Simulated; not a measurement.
# K2PtBr6, r2SCAN0: a self-consistent calculation at fixed positions

Program: an electronic-structure code (development build), plane waves with its own PAW datasets. The cell is a known structure type with other elements put in, at an estimated volume. It was generated, and needn't be a real material.

## Input

Lengths are in Å, energies in eV and positions fractional. Keys for the starting density, mixing and convergence are left out.

```yaml
crystal:
  lattice:
    - [0.0, 5.056975, 5.056975]
    - [5.056975, 0.0, 5.056975]
    - [5.056975, 5.056975, 0.0]
  atoms:
    - { symbol: K, position: [0.25, 0.25, 0.25] }
    - { symbol: K, position: [0.75, 0.75, 0.75] }
    - { symbol: Pt, position: [0.0, 0.0, 0.0] }
    - { symbol: Br, position: [0.76074, 0.23926, 0.23926] }
    - { symbol: Br, position: [0.23926, 0.76074, 0.23926] }
    - { symbol: Br, position: [0.23926, 0.76074, 0.76074] }
    - { symbol: Br, position: [0.76074, 0.23926, 0.76074] }
    - { symbol: Br, position: [0.23926, 0.23926, 0.76074] }
    - { symbol: Br, position: [0.76074, 0.76074, 0.23926] }
kpoints:
  mp_grid: { grid: [2, 2, 2], shift: [0, 0, 0] }
magnetization:
  spin_polarized: false
scf:
  occupations: { method: gaussian, width: 0.0103 }
hamiltonian:
  pseudopotentials: { kind: paw }
  xc: r2scan0
basis:
  ecutwfc: 500
```

## Result

The hybrid ran on the mesh above. Its free energy and density were then corrected to a 3×3×3 mesh, by adding the change that an r2SCAN run showed between the two meshes.

- Free energy: -32382.3985 eV per cell, -3598.0443 eV per atom (its zero depends on the PAW datasets)
- Valence electrons: 78
- k-points at the start of the run: 3
- Spin: not polarised

Electrons near each atom are the smooth valence density's integral over a sphere (radii in Å: K 1.40, Pt 1.40, Br 1.40). The spheres may overlap, only waves up to 11 Å⁻¹ are summed, and the values aren't ionic charges.

| Atom | Electrons |
|---|---|
| K 1 | 7.79 |
| K 2 | 7.79 |
| Pt 3 | 17.24 |
| Br 4 | 6.17 |
| Br 5 | 6.17 |
| Br 6 | 6.17 |
| Br 7 | 6.17 |
| Br 8 | 6.17 |
| Br 9 | 6.17 |

Long-wave Fourier components of the smooth valence density, as its integral over the cell times exp(-iG·r), in electrons:

| h k l | d, Å | Re | Im |
|---|---|---|---|
| 0 0 1 | 5.839 | 17.7 | 0.00 |
| 0 1 0 | 5.839 | 17.7 | 0.00 |
| 1 0 0 | 5.839 | 17.7 | 0.00 |
| 1 1 1 | 5.839 | 17.7 | 0.00 |
| 0 1 1 | 5.057 | 11.0 | 0.00 |
| 1 0 1 | 5.057 | 11.0 | 0.00 |
| 1 1 0 | 5.057 | 11.0 | 0.00 |
| 1 2 1 | 3.576 | 16.2 | 0.00 |
| 2 1 1 | 3.576 | 16.2 | 0.00 |
| 0 1 -1 | 3.576 | 16.2 | 0.00 |
| 1 0 -1 | 3.576 | 16.2 | 0.00 |
| 1 1 2 | 3.576 | 16.2 | 0.00 |
| 1 -1 0 | 3.576 | 16.2 | 0.00 |
| 0 1 2 | 3.050 | 10.5 | 0.00 |

This state isn't known to be the ground state.
